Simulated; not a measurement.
# RuBa2O6Ca, r2SCAN: a self-consistent calculation at fixed positions

Program: an electronic-structure code (development build), plane waves with its own PAW datasets. The cell is a known structure type with other elements put in, then strained and with its atoms displaced. It was generated, and needn't be a real material.

## Input

Lengths are in Å, energies in eV and positions fractional. Keys for the starting density, mixing and convergence are left out.

```yaml
crystal:
  lattice:
    - [0.020862, 5.855726, 0.024234]
    - [5.88937, 0.020862, -0.031543]
    - [2.977518, 2.921083, -4.187622]
  atoms:
    - { symbol: Ru, position: [0.996223, 0.998536, 0.028733] }
    - { symbol: Ba, position: [0.770794, 0.222241, 0.512406] }
    - { symbol: Ba, position: [0.238861, 0.725715, 0.549825] }
    - { symbol: O, position: [0.210222, 0.225917, 0.045435] }
    - { symbol: O, position: [0.170031, 0.698128, 0.047038] }
    - { symbol: O, position: [0.751212, 0.769153, 0.010361] }
    - { symbol: O, position: [0.760002, 0.268798, 0.988698] }
    - { symbol: O, position: [0.207082, 0.177156, 0.546161] }
    - { symbol: O, position: [0.782036, 0.772435, 0.45713] }
    - { symbol: Ca, position: [0.516827, 0.543865, 0.003239] }
kpoints:
  mp_grid: { grid: [4, 4, 4], shift: [0.0, 0.0, 0.0] }
magnetization:
  spin_polarized: false
scf:
  occupations: { method: gaussian, width: 0.2902 }
  lower_state_search: "off"
hamiltonian:
  pseudopotentials: { kind: paw }
  xc: r2scan
basis:
  ecutwfc: 500
```

## Result

- Free energy: -23059.1128 eV per cell, -2305.9113 eV per atom (its zero depends on the PAW datasets)
- Energy extrapolated to zero smearing: -23058.9450 eV per cell
- Valence electrons: 82
- k-points at the start of the run: 36
- Spin: not polarised

Electrons near each atom are the smooth valence density's integral over a sphere (radii in Å: Ru 1.40, Ba 1.40, O 0.95, Ca 1.40). The spheres may overlap, only waves up to 11 Å⁻¹ are summed, and the values aren't ionic charges.

| Atom | Electrons |
|---|---|
| Ru 1 | 15.76 |
| Ba 2 | 7.40 |
| Ba 3 | 7.38 |
| O 4 | 5.65 |
| O 5 | 5.68 |
| O 6 | 5.74 |
| O 7 | 5.62 |
| O 8 | 5.63 |
| O 9 | 5.75 |
| Ca 10 | 9.12 |

Long-wave Fourier components of the smooth valence density, as its integral over the cell times exp(-iG·r), in electrons:

| h k l | d, Å | Re | Im |
|---|---|---|---|
| 0 1 1 | 4.840 | 3.10 | 0.20 |
| 1 0 0 | 4.816 | 13.2 | 2.02 |
| 0 1 0 | 4.792 | 7.60 | 2.46 |
| 1 0 1 | 4.779 | 6.78 | -0.76 |
| 0 0 1 | 4.184 | 18.7 | -3.03 |
| 1 1 1 | 4.167 | 16.6 | 0.55 |
| 1 -1 0 | 4.137 | 18.5 | 2.04 |
| 1 -1 -1 | 2.962 | 12.5 | 4.37 |
| 1 1 2 | 2.955 | 11.5 | -5.72 |
| 1 1 0 | 2.950 | 12.2 | -1.09 |
| 0 2 1 | 2.945 | 11.0 | -0.65 |
| 2 0 1 | 2.928 | 12.8 | -6.93 |
| 1 -1 1 | 2.922 | 12.3 | -2.66 |
| 0 1 2 | 2.531 | 2.38 | -1.63 |

This state isn't known to be the ground state.
